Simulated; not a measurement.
# Ti2O2Cl2, PBE0: a self-consistent calculation at fixed positions

Program: an electronic-structure code (development build), plane waves with its own PAW datasets. The cell is a known structure type with other elements put in, at an estimated volume. It was generated, and needn't be a real material.

## Input

Lengths are in Å, energies in eV and positions fractional. Keys for the starting density, mixing and convergence are left out.

```yaml
crystal:
  lattice:
    - [3.671778, 0.0, 0.0]
    - [0.0, 3.380906, 0.0]
    - [0.0, 0.0, 8.2695]
  atoms:
    - { symbol: Ti, position: [0.25, 0.75, 0.1108] }
    - { symbol: Ti, position: [0.75, 0.25, 0.8892] }
    - { symbol: O, position: [0.25, 0.25, 0.945] }
    - { symbol: O, position: [0.75, 0.75, 0.055] }
    - { symbol: Cl, position: [0.25, 0.25, 0.328] }
    - { symbol: Cl, position: [0.75, 0.75, 0.672] }
kpoints:
  mp_grid: { grid: [3, 3, 1], shift: [0, 0, 0] }
magnetization:
  spin_polarized: false
scf:
  occupations: { method: cold, width: 0.2818 }
hamiltonian:
  pseudopotentials: { kind: paw }
  xc: pbe0
basis:
  ecutwfc: 420
```

## Result

The hybrid ran on the mesh above. Its free energy and density were then corrected to a 5×5×2 mesh, by adding the change that a PBE run showed between the two meshes.

- Free energy: -8302.4444 eV per cell, -1383.7407 eV per atom (its zero depends on the PAW datasets)
- Valence electrons: 50
- k-points at the start of the run: 4
- Spin: not polarised

Electrons near each atom are the smooth valence density's integral over a sphere (radii in Å: Ti 1.40, O 0.95, Cl 1.28). The spheres may overlap, only waves up to 11 Å⁻¹ are summed, and the values aren't ionic charges.

| Atom | Electrons |
|---|---|
| Ti 1 | 11.45 |
| Ti 2 | 11.45 |
| O 3 | 5.86 |
| O 4 | 5.86 |
| Cl 5 | 6.25 |
| Cl 6 | 6.25 |

Long-wave Fourier components of the smooth valence density, as its integral over the cell times exp(-iG·r), in electrons:

| h k l | d, Å | Re | Im |
|---|---|---|---|
| 0 0 1 | 8.270 | 21.6 | 0.00 |
| 0 0 2 | 4.135 | 5.65 | 0.00 |
| 1 0 1 | 3.356 | -13.9 | 0.00 |
| 1 0 -1 | 3.356 | 13.9 | 0.00 |
| 0 1 1 | 3.130 | 5.98 | 0.00 |
| 0 1 -1 | 3.130 | -5.98 | 0.00 |
| 0 0 3 | 2.756 | 3.90 | 0.00 |
| 1 0 2 | 2.745 | -2.79 | 0.00 |
| 1 0 -2 | 2.745 | 2.79 | 0.00 |
| 0 1 2 | 2.617 | 22.4 | 0.00 |
| 0 1 -2 | 2.617 | -22.4 | 0.00 |
| 1 1 0 | 2.487 | -0.60 | 0.00 |
| 1 -1 0 | 2.487 | 0.60 | 0.00 |
| 1 1 1 | 2.382 | 4.03 | 0.00 |

This state isn't known to be the ground state.
